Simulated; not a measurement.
# NCd4As3, PBE: a self-consistent calculation at fixed positions

Program: an electronic-structure code (development build), plane waves with its own PAW datasets. The cell is a known structure type with other elements put in, at an estimated volume. It was generated, and needn't be a real material.

## Input

Lengths are in Å, energies in eV and positions fractional. Keys for the starting density, mixing and convergence are left out.

```yaml
crystal:
  lattice:
    - [4.155988, 0.0, 0.0]
    - [0.0, 4.155988, 0.0]
    - [0.0, 0.0, 9.96458]
  atoms:
    - { symbol: "N", position: [0.0, 0.0, 0.5] }
    - { symbol: Cd, position: [0.0, 0.5, 0.16323] }
    - { symbol: Cd, position: [0.5, 0.0, 0.16323] }
    - { symbol: Cd, position: [0.0, 0.5, 0.83677] }
    - { symbol: Cd, position: [0.5, 0.0, 0.83677] }
    - { symbol: As, position: [0.5, 0.5, 0.3015] }
    - { symbol: As, position: [0.5, 0.5, 0.6985] }
    - { symbol: As, position: [0.0, 0.0, 0.0] }
kpoints:
  mp_grid: { grid: [4, 4, 2], shift: [0.5, 0.5, 0.5] }
magnetization:
  spin_polarized: false
scf:
  occupations: { method: fermi_dirac }
  lower_state_search: "off"
hamiltonian:
  pseudopotentials: { kind: paw }
  xc: pbe
basis:
  ecutwfc: 420
```

## Result

- Free energy: -47960.6947 eV per cell, -5995.0868 eV per atom (its zero depends on the PAW datasets)
- Energy extrapolated to zero smearing: -47960.5654 eV per cell
- Valence electrons: 130
- k-points at the start of the run: 3
- Spin: not polarised

Electrons near each atom are the smooth valence density's integral over a sphere (radii in Å: N 1.02, Cd 1.40, As 1.40). The spheres may overlap, only waves up to 11 Å⁻¹ are summed, and the values aren't ionic charges.

| Atom | Electrons |
|---|---|
| N 1 | 4.08 |
| Cd 2 | 19.09 |
| Cd 3 | 19.09 |
| Cd 4 | 19.09 |
| Cd 5 | 19.09 |
| As 6 | 14.17 |
| As 7 | 14.17 |
| As 8 | 14.42 |

Long-wave Fourier components of the smooth valence density, as its integral over the cell times exp(-iG·r), in electrons:

| h k l | d, Å | Re | Im |
|---|---|---|---|
| 0 0 1 | 9.965 | 40.0 | 0.00 |
| 0 0 2 | 4.982 | -34.6 | 0.00 |
| 0 1 0 | 4.156 | -7.92 | 0.00 |
| 1 0 0 | 4.156 | -7.92 | 0.00 |
| 0 1 1 | 3.836 | 15.0 | 0.00 |
| 0 1 -1 | 3.836 | 15.0 | 0.00 |
| 1 0 1 | 3.836 | 15.0 | 0.00 |
| 1 0 -1 | 3.836 | 15.0 | 0.00 |
| 0 0 3 | 3.321 | -32.4 | 0.00 |
| 0 1 2 | 3.191 | 30.6 | 0.00 |
| 0 1 -2 | 3.191 | 30.6 | 0.00 |
| 1 0 2 | 3.191 | 30.6 | 0.00 |
| 1 0 -2 | 3.191 | 30.6 | 0.00 |
| 1 1 0 | 2.939 | -20.1 | 0.00 |

This state isn't known to be the ground state.
